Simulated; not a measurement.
# NF2H, r2SCAN: a self-consistent calculation at fixed positions

Program: an electronic-structure code (development build), plane waves with its own PAW datasets. The cell is a known structure type with other elements put in, at an estimated volume. It was generated, and needn't be a real material.

## Input

Lengths are in Å, energies in eV and positions fractional. Keys for the starting density, mixing and convergence are left out.

```yaml
crystal:
  lattice:
    - [2.993525, 0.0, 0.0]
    - [-1.496762, 2.59247, 0.0]
    - [0.0, -1.728311, 5.079177]
  atoms:
    - { symbol: "N", position: [0.5, 0.0, 0.5] }
    - { symbol: F, position: [0.24004, 0.48008, 0.72012] }
    - { symbol: F, position: [0.75996, 0.51992, 0.27988] }
    - { symbol: H, position: [0.0, 0.0, 0.0] }
kpoints:
  mp_grid: { grid: [7, 7, 4], shift: [0.0, 0.5, 0.5] }
magnetization:
  spin_polarized: false
scf:
  occupations: { method: fermi_dirac }
  lower_state_search: "off"
hamiltonian:
  pseudopotentials: { kind: paw }
  xc: r2scan
basis:
  ecutwfc: 500
```

## Result

- Free energy: -2007.7069 eV per cell, -501.9267 eV per atom (its zero depends on the PAW datasets)
- Energy extrapolated to zero smearing: -2007.6573 eV per cell
- Valence electrons: 20
- k-points at the start of the run: 56
- Spin: not polarised

Electrons near each atom are the smooth valence density's integral over a sphere (radii in Å: N 1.02, F 0.96, H 0.66). The spheres may overlap, only waves up to 11 Å⁻¹ are summed, and the values aren't ionic charges.

| Atom | Electrons |
|---|---|
| N 1 | 3.97 |
| F 2 | 6.49 |
| F 3 | 6.49 |
| H 4 | 0.32 |

Long-wave Fourier components of the smooth valence density, as its integral over the cell times exp(-iG·r), in electrons:

| h k l | d, Å | Re | Im |
|---|---|---|---|
| 0 0 1 | 5.079 | -5.76 | 0.00 |
| 1 0 0 | 2.556 | -1.65 | 0.00 |
| 1 -1 0 | 2.556 | -1.65 | 0.00 |
| 0 1 -1 | 2.556 | -1.64 | 0.00 |
| 0 0 2 | 2.540 | -6.16 | 0.00 |
| 1 0 -1 | 2.454 | -6.57 | 0.00 |
| 0 1 0 | 2.454 | -6.57 | 0.00 |
| 1 -1 1 | 2.454 | -6.57 | 0.00 |
| 0 1 -2 | 2.143 | 10.4 | 0.00 |
| 1 0 1 | 2.143 | 10.4 | 0.00 |
| 1 -1 -1 | 2.143 | 10.4 | 0.00 |
| 1 0 -2 | 1.975 | 0.81 | 0.00 |
| 0 1 1 | 1.975 | 0.81 | 0.00 |
| 1 -1 2 | 1.975 | 0.81 | 0.00 |

This state isn't known to be the ground state.
